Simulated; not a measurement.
# Al2W2O8, PBE: a self-consistent calculation at fixed positions

Program: an electronic-structure code (development build), plane waves with its own PAW datasets. The cell is strained, with displaced atoms. It was generated, and needn't be a real material.

## Input

Lengths are in Å, energies in eV and positions fractional. Keys for the starting density, mixing and convergence are left out.

```yaml
crystal:
  lattice:
    - [4.447182, 2.793734, -0.008448]
    - [4.461329, -2.816223, -0.00288]
    - [0.183906, 0.003979, -4.462719]
  atoms:
    - { symbol: Al, position: [0.261559, 0.252906, 0.527345] }
    - { symbol: Al, position: [0.74892, 0.73922, 0.490539] }
    - { symbol: W, position: [0.773168, 0.224504, 0.006711] }
    - { symbol: W, position: [0.239563, 0.767647, 0.005432] }
    - { symbol: O, position: [0.395042, 0.904139, 0.690663] }
    - { symbol: O, position: [0.091523, 0.607738, 0.303648] }
    - { symbol: O, position: [0.594009, 0.088657, 0.300494] }
    - { symbol: O, position: [0.911311, 0.394402, 0.700412] }
    - { symbol: O, position: [0.119703, 0.121241, 0.2048] }
    - { symbol: O, position: [0.883241, 0.893034, 0.785287] }
    - { symbol: O, position: [0.406244, 0.404597, 0.811528] }
    - { symbol: O, position: [0.600514, 0.595235, 0.199793] }
kpoints:
  mp_grid: { grid: [4, 4, 4], shift: [0.0, 0.0, 0.0] }
magnetization:
  spin_polarized: false
scf:
  occupations: { method: fermi_dirac, width: 0.0522 }
hamiltonian:
  pseudopotentials: { kind: paw }
  xc: pbe
basis:
  ecutwfc: 420
```

## Result

- Free energy: -26392.6472 eV per cell, -2199.3873 eV per atom (its zero depends on the PAW datasets)
- Energy extrapolated to zero smearing: -26392.6471 eV per cell
- Valence electrons: 82
- k-points at the start of the run: 36
- Spin: not polarised

Electrons near each atom are the smooth valence density's integral over a sphere (radii in Å: Al 1.40, W 1.40, O 0.95). The spheres may overlap, only waves up to 11 Å⁻¹ are summed, and the values aren't ionic charges.

| Atom | Electrons |
|---|---|
| Al 1 | 4.29 |
| Al 2 | 4.33 |
| W 3 | 13.80 |
| W 4 | 13.77 |
| O 5 | 5.95 |
| O 6 | 5.93 |
| O 7 | 5.93 |
| O 8 | 5.94 |
| O 9 | 5.91 |
| O 10 | 5.90 |
| O 11 | 5.91 |
| O 12 | 5.91 |

Long-wave Fourier components of the smooth valence density, as its integral over the cell times exp(-iG·r), in electrons:

| h k l | d, Å | Re | Im |
|---|---|---|---|
| 0 1 0 | 4.757 | 2.47 | -0.03 |
| 1 0 0 | 4.735 | 1.57 | -0.36 |
| 0 0 1 | 4.463 | 16.6 | -0.71 |
| 1 1 0 | 4.450 | 14.9 | -0.58 |
| 0 1 1 | 3.289 | 0.83 | -0.61 |
| 1 0 1 | 3.288 | 0.41 | 0.25 |
| 0 1 -1 | 3.221 | 1.17 | -0.73 |
| 1 1 1 | 3.220 | 19.5 | 0.24 |
| 1 0 -1 | 3.209 | 1.34 | -0.45 |
| 1 1 -1 | 3.086 | 19.8 | -0.41 |
| 1 -1 0 | 2.805 | -12.2 | 0.82 |
| 1 2 0 | 2.628 | -1.53 | 0.66 |
| 2 1 0 | 2.617 | -1.96 | -0.07 |
| 0 2 0 | 2.378 | -1.87 | -0.48 |

This state isn't known to be the ground state.
